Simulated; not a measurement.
# Ag2Ge2Ca, a composed functional: a self-consistent calculation at fixed positions

Program: an electronic-structure code (development build), plane waves with its own PAW datasets. The cell matches entry 7209366 of the Crystallography Open Database, at 1.038 times its volume per atom.

## Input

Lengths are in Å, energies in eV and positions fractional. Keys for the starting density, mixing and convergence are left out.

```yaml
crystal:
  lattice:
    - [0.0, 4.383696, 0.0]
    - [4.383696, 0.0, 0.0]
    - [2.191848, 2.191848, -5.532771]
  atoms:
    - { symbol: Ag, position: [0.75, 0.25, 0.5] }
    - { symbol: Ag, position: [0.25, 0.75, 0.5] }
    - { symbol: Ge, position: [0.389, 0.389, 0.222] }
    - { symbol: Ge, position: [0.611, 0.611, 0.778] }
    - { symbol: Ca, position: [0.0, 0.0, 0.0] }
kpoints:
  mp_grid: { grid: [3, 3, 2], shift: [0, 0, 0] }
magnetization:
  spin_polarized: false
scf:
  occupations: { method: methfessel_paxton, width: 0.1229 }
hamiltonian:
  pseudopotentials: { kind: paw }
  xc:
    exchange: pbe
    correlation: pbe
    exx: { coeff: 0.273, omega: 0.247 }
basis:
  ecutwfc: 420
```

## Result

The hybrid ran on the mesh above. Its free energy and density were then corrected to a 5×5×3 mesh, by adding the change that a PBE run showed between the two meshes.

- Free energy: -25599.1993 eV per cell, -5119.8399 eV per atom (its zero depends on the PAW datasets)
- Valence electrons: 76
- k-points at the start of the run: 8
- Spin: not polarised

Electrons near each atom are the smooth valence density's integral over a sphere (radii in Å: Ag 1.40, Ge 1.40, Ca 1.40). The spheres may overlap, only waves up to 11 Å⁻¹ are summed, and the values aren't ionic charges.

| Atom | Electrons |
|---|---|
| Ag 1 | 18.13 |
| Ag 2 | 18.13 |
| Ge 3 | 12.99 |
| Ge 4 | 12.99 |
| Ca 5 | 8.29 |

Long-wave Fourier components of the smooth valence density, as its integral over the cell times exp(-iG·r), in electrons:

| h k l | d, Å | Re | Im |
|---|---|---|---|
| 0 0 1 | 5.533 | -21.0 | 0.00 |
| 0 1 0 | 4.075 | -10.3 | 0.00 |
| 0 1 1 | 4.075 | -10.3 | 0.00 |
| 1 0 0 | 4.075 | -10.3 | 0.00 |
| 1 0 1 | 4.075 | -10.3 | 0.00 |
| 1 1 1 | 3.100 | -0.55 | 0.00 |
| 1 -1 0 | 3.100 | -0.60 | 0.00 |
| 0 1 2 | 2.822 | 14.5 | 0.00 |
| 0 1 -1 | 2.822 | 14.5 | 0.00 |
| 1 0 2 | 2.822 | 14.5 | 0.00 |
| 1 0 -1 | 2.822 | 14.5 | 0.00 |
| 0 0 2 | 2.766 | 11.6 | 0.00 |
| 1 1 0 | 2.704 | 31.5 | 0.00 |
| 1 1 2 | 2.704 | 31.5 | 0.00 |

This state isn't known to be the ground state.
